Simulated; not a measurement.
# ReBr6K2, RPBE: a self-consistent calculation at fixed positions

Program: an electronic-structure code (development build), plane waves with its own PAW datasets. The cell is strained, with displaced atoms. It was generated, and needn't be a real material.

## Input

Lengths are in Å, energies in eV and positions fractional. Keys for the starting density, mixing and convergence are left out.

```yaml
crystal:
  lattice:
    - [-0.018903, 5.261138, 5.222301]
    - [5.223624, -0.020827, 5.224225]
    - [5.217271, 5.256709, -0.014474]
  atoms:
    - { symbol: Re, position: [0.017215, 0.967504, 0.015934] }
    - { symbol: Br, position: [0.740813, 0.25306, 0.271098] }
    - { symbol: Br, position: [0.253738, 0.776332, 0.220387] }
    - { symbol: Br, position: [0.248509, 0.776383, 0.741416] }
    - { symbol: Br, position: [0.775912, 0.249066, 0.759874] }
    - { symbol: Br, position: [0.242934, 0.234207, 0.751761] }
    - { symbol: Br, position: [0.787728, 0.747152, 0.215559] }
    - { symbol: K, position: [0.274528, 0.251174, 0.210381] }
    - { symbol: K, position: [0.760804, 0.72253, 0.748085] }
kpoints:
  mp_grid: { grid: [3, 3, 3], shift: [0.5, 0.5, 0.5] }
magnetization:
  spin_polarized: false
scf:
  occupations: { method: fermi_dirac, width: 0.0122 }
  lower_state_search: "off"
hamiltonian:
  pseudopotentials: { kind: paw }
  xc: rpbe
basis:
  ecutwfc: 420
```

## Result

- Free energy: -30709.2618 eV per cell, -3412.1402 eV per atom (its zero depends on the PAW datasets)
- Energy extrapolated to zero smearing: -30709.2554 eV per cell
- Valence electrons: 75
- k-points at the start of the run: 14
- Spin: not polarised

Electrons near each atom are the smooth valence density's integral over a sphere (radii in Å: Re 1.40, Br 1.40, K 1.40). The spheres may overlap, only waves up to 11 Å⁻¹ are summed, and the values aren't ionic charges.

| Atom | Electrons |
|---|---|
| Re 1 | 13.59 |
| Br 2 | 6.05 |
| Br 3 | 6.23 |
| Br 4 | 6.15 |
| Br 5 | 6.10 |
| Br 6 | 6.12 |
| Br 7 | 6.21 |
| K 8 | 7.78 |
| K 9 | 7.79 |

Long-wave Fourier components of the smooth valence density, as the integral over the cell of the density times exp(-iG·r), in electrons:

| h k l | d, Å | Re | Im |
|---|---|---|---|
| 0 1 0 | 6.065 | 13.3 | 2.06 |
| 1 0 0 | 6.062 | 14.0 | -1.44 |
| 0 0 1 | 6.056 | 15.9 | -0.66 |
| 1 1 1 | 6.033 | 14.9 | -0.18 |
| 1 0 1 | 5.269 | 8.46 | -2.45 |
| 1 1 0 | 5.231 | 8.48 | -0.48 |
| 0 1 1 | 5.230 | 8.48 | 1.14 |
| 1 -1 0 | 3.721 | 13.0 | -7.45 |
| 0 1 -1 | 3.718 | 13.2 | 3.47 |
| 2 1 1 | 3.706 | 14.0 | 0.11 |
| 1 1 2 | 3.703 | 13.4 | 4.44 |
| 1 0 -1 | 3.703 | 13.5 | -3.14 |
| 1 2 1 | 3.694 | 13.3 | 3.21 |
| 1 -1 1 | 3.179 | 8.86 | -3.68 |

This state isn't known to be the ground state.
